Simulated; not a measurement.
# CZn5, r2SCAN: a self-consistent calculation at fixed positions

Program: an electronic-structure code (development build), plane waves with its own PAW datasets. The cell is a known structure type with other elements put in, at an estimated volume. It was generated, and needn't be a real material.

## Input

Lengths are in Å, energies in eV and positions fractional. Keys for the starting density, mixing and convergence are left out.

```yaml
crystal:
  lattice:
    - [2.468312, 4.275237, 0.0]
    - [-2.468312, 4.275237, 0.0]
    - [0.0, 0.0, 3.865478]
  atoms:
    - { symbol: C, position: [0.0, 0.0, 0.0] }
    - { symbol: Zn, position: [0.5, 0.5, 0.5] }
    - { symbol: Zn, position: [0.5, 0.0, 0.5] }
    - { symbol: Zn, position: [0.0, 0.5, 0.5] }
    - { symbol: Zn, position: [0.3333, 0.3334, 0.0] }
    - { symbol: Zn, position: [0.6666, 0.6667, 0.0] }
kpoints:
  mp_grid: { grid: [4, 4, 5], shift: [0.0, 0.0, 0.0] }
magnetization:
  spin_polarized: false
scf:
  occupations: { method: fermi_dirac }
  lower_state_search: "off"
hamiltonian:
  pseudopotentials: { kind: paw }
  xc: r2scan
basis:
  ecutwfc: 500
```

## Result

- Free energy: -16873.1249 eV per cell, -2812.1875 eV per atom (its zero depends on the PAW datasets)
- Energy extrapolated to zero smearing: -16873.0882 eV per cell
- Valence electrons: 64
- k-points at the start of the run: 21
- Spin: not polarised

Electrons near each atom are the smooth valence density's integral over a sphere (radii in Å: C 1.06, Zn 1.40). The spheres may overlap, only waves up to 11 Å⁻¹ are summed, and the values aren't ionic charges.

| Atom | Electrons |
|---|---|
| C 1 | 3.05 |
| Zn 2 | 11.70 |
| Zn 3 | 11.70 |
| Zn 4 | 11.70 |
| Zn 5 | 11.66 |
| Zn 6 | 11.66 |

Long-wave Fourier components of the smooth valence density, as its integral over the cell times exp(-iG·r), in electrons:

| h k l | d, Å | Re | Im |
|---|---|---|---|
| 0 1 0 | 4.275 | -16.7 | 0.00 |
| 1 0 0 | 4.275 | -16.7 | 0.00 |
| 1 1 0 | 4.275 | -16.6 | 0.00 |
| 0 0 1 | 3.865 | -6.67 | 0.00 |
| 0 1 1 | 2.867 | 2.07 | 0.00 |
| 0 1 -1 | 2.867 | 2.07 | 0.00 |
| 1 0 1 | 2.867 | 2.07 | 0.00 |
| 1 0 -1 | 2.867 | 2.07 | 0.00 |
| 1 1 1 | 2.867 | 2.07 | 0.00 |
| 1 1 -1 | 2.867 | 2.07 | 0.00 |
| 1 -1 0 | 2.468 | 9.30 | 0.01 |
| 1 2 0 | 2.468 | 9.30 | 0.00 |
| 2 1 0 | 2.468 | 9.30 | 0.00 |
| 0 2 0 | 2.138 | 14.7 | 0.00 |

This state isn't known to be the ground state.
